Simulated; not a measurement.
# Mg5Br10, r2SCAN: a self-consistent calculation at fixed positions

Program: an electronic-structure code (development build), plane waves with its own PAW datasets. The cell is a slab in vacuum. It was generated, and needn't be a real material.

## Input

Lengths are in Å, energies in eV and positions fractional. Keys for the starting density, mixing and convergence are left out.

```yaml
crystal:
  lattice:
    - [7.523864, 0.0, 0.0]
    - [-0.965207, -3.750869, 0.0]
    - [0.0, 0.0, 26.85412566]
  atoms:
    - { symbol: Mg, position: [0.112323, 0.798512, 0.27406622] }
    - { symbol: Mg, position: [0.333598, 0.376809, 0.38320098] }
    - { symbol: Mg, position: [0.536538, 0.0058, 0.49922044] }
    - { symbol: Mg, position: [0.775951, 0.641138, 0.61487551] }
    - { symbol: Mg, position: [9.1e-05, 0.236567, 0.72713116] }
    - { symbol: Br, position: [0.367993, 0.421721, 0.28705606] }
    - { symbol: Br, position: [0.609862, 0.031426, 0.40030587] }
    - { symbol: Br, position: [0.814966, 0.641382, 0.51283129] }
    - { symbol: Br, position: [0.053254, 0.231263, 0.62059086] }
    - { symbol: Br, position: [0.261682, 0.924606, 0.72945847] }
    - { symbol: Br, position: [0.850066, 0.188789, 0.27054154] }
    - { symbol: Br, position: [0.055798, 0.795191, 0.3796071] }
    - { symbol: Br, position: [0.312176, 0.444081, 0.49140026] }
    - { symbol: Br, position: [0.509987, 0.001396, 0.59985881] }
    - { symbol: Br, position: [0.72852, 0.629472, 0.70723823] }
kpoints:
  mp_grid: { grid: [3, 5, 1], shift: [0.0, 0.5, 0.0] }
magnetization:
  spin_polarized: false
scf:
  occupations: { method: fermi_dirac }
hamiltonian:
  pseudopotentials: { kind: paw }
  xc: r2scan
basis:
  ecutwfc: 500
```

## Result

- Free energy: -37583.7255 eV per cell, -2505.5817 eV per atom (its zero depends on the PAW datasets)
- Energy extrapolated to zero smearing: -37583.7255 eV per cell
- Valence electrons: 120
- k-points at the start of the run: 8
- Spin: not polarised

Electrons near each atom are the smooth valence density's integral over a sphere (radii in Å: Mg 1.40, Br 1.40). The spheres may overlap, only waves up to 11 Å⁻¹ are summed, and the values aren't ionic charges.

| Atom | Electrons |
|---|---|
| Mg 1 | 8.69 |
| Mg 2 | 8.71 |
| Mg 3 | 8.90 |
| Mg 4 | 8.81 |
| Mg 5 | 8.66 |
| Br 6 | 6.15 |
| Br 7 | 6.11 |
| Br 8 | 6.13 |
| Br 9 | 6.11 |
| Br 10 | 6.09 |
| Br 11 | 6.09 |
| Br 12 | 6.10 |
| Br 13 | 6.18 |
| Br 14 | 6.14 |
| Br 15 | 6.14 |

Long-wave Fourier components of the smooth valence density, as its integral over the cell times exp(-iG·r), in electrons:

| h k l | d, Å | Re | Im |
|---|---|---|---|
| 0 0 1 | 26.854 | -68.1 | 0.03 |
| 0 0 2 | 13.427 | -13.0 | -0.57 |
| 0 0 3 | 8.951 | 22.6 | 0.96 |
| 1 0 0 | 7.287 | 3.00 | -2.09 |
| 1 0 1 | 7.032 | -4.89 | 1.86 |
| 1 0 -1 | 7.032 | 24.1 | -7.69 |
| 0 0 4 | 6.713 | 13.1 | -0.59 |
| 1 0 2 | 6.404 | -6.35 | 2.52 |
| 1 0 -2 | 6.404 | -43.5 | 15.0 |
| 1 0 3 | 5.651 | 5.42 | -0.62 |
| 1 0 -3 | 5.651 | 24.8 | -8.02 |
| 0 0 5 | 5.371 | -12.5 | 0.16 |
| 1 0 4 | 4.937 | 2.62 | -3.94 |
| 1 0 -4 | 4.937 | 6.22 | -3.41 |

This state isn't known to be the ground state.
